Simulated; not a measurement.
# O8As2Dy2, r2SCAN: a self-consistent calculation at fixed positions

Program: an electronic-structure code (development build), plane waves with its own PAW datasets. The cell matches entry 1530308 of the Crystallography Open Database, at 0.986 times its volume per atom.

## Input

Lengths are in Å, energies in eV and positions fractional. Keys for the starting density, mixing and convergence are left out.

```yaml
crystal:
  lattice:
    - [-3.51471829, 3.51471829, 3.13702167]
    - [3.51471829, -3.51471829, 3.13702167]
    - [3.51471829, 3.51471829, -3.13702167]
  atoms:
    - { symbol: O, position: [0.508, 0.327, 0.181] }
    - { symbol: O, position: [0.077, 0.396, 0.319] }
    - { symbol: O, position: [0.146, 0.327, 0.819] }
    - { symbol: O, position: [0.077, 0.758, 0.681] }
    - { symbol: O, position: [0.242, 0.923, 0.319] }
    - { symbol: O, position: [0.673, 0.492, 0.819] }
    - { symbol: O, position: [0.604, 0.923, 0.681] }
    - { symbol: O, position: [0.673, 0.854, 0.181] }
    - { symbol: As, position: [0.5, 0.5, 0.0] }
    - { symbol: As, position: [0.25, 0.75, 0.5] }
    - { symbol: Dy, position: [0.0, 0.0, 0.0] }
    - { symbol: Dy, position: [0.75, 0.25, 0.5] }
kpoints:
  mp_grid: { grid: [4, 4, 4], shift: [0.0, 0.0, 0.0] }
magnetization:
  spin_polarized: false
scf:
  occupations: { method: gaussian, width: 0.0105 }
hamiltonian:
  pseudopotentials: { kind: paw }
  xc: r2scan
basis:
  ecutwfc: 500
```

## Result

- Free energy: -35513.1138 eV per cell, -2959.4262 eV per atom (its zero depends on the PAW datasets)
- Energy extrapolated to zero smearing: -35513.1110 eV per cell
- Valence electrons: 118
- k-points at the start of the run: 36 (the crystal's symmetry wasn't imposed)
- Spin: not polarised

Electrons near each atom are the smooth valence density's integral over a sphere (radii in Å: O 0.95, As 1.40, Dy 1.40). The spheres may overlap, only waves up to 11 Å⁻¹ are summed, and the values aren't ionic charges.

| Atom | Electrons |
|---|---|
| O 1 | 5.86 |
| O 2 | 5.86 |
| O 3 | 5.86 |
| O 4 | 5.86 |
| O 5 | 5.86 |
| O 6 | 5.86 |
| O 7 | 5.86 |
| O 8 | 5.86 |
| As 9 | 17.08 |
| As 10 | 17.08 |
| Dy 11 | 17.80 |
| Dy 12 | 17.80 |

Long-wave Fourier components of the smooth valence density, as its integral over the cell times exp(-iG·r), in electrons:

| h k l | d, Å | Re | Im |
|---|---|---|---|
| 0 1 0 | 4.681 | 2.18 | -2.18 |
| 0 1 -1 | 4.681 | 2.19 | 2.18 |
| 1 0 0 | 4.681 | 2.18 | 2.18 |
| 1 0 -1 | 4.681 | 2.18 | -2.19 |
| 1 -1 1 | 3.515 | 55.9 | 0.02 |
| 1 -1 -1 | 3.515 | 55.9 | -0.02 |
| 1 -2 0 | 2.811 | -4.66 | 4.66 |
| 1 -2 1 | 2.811 | -4.69 | -4.67 |
| 0 1 1 | 2.811 | -4.67 | -4.66 |
| 0 1 -2 | 2.811 | -4.69 | 4.65 |
| 1 0 1 | 2.811 | -4.66 | 4.67 |
| 1 0 -2 | 2.811 | -4.65 | -4.69 |
| 2 -1 0 | 2.811 | -4.66 | 4.66 |
| 2 -1 -1 | 2.811 | -4.67 | -4.69 |

This state isn't known to be the ground state.
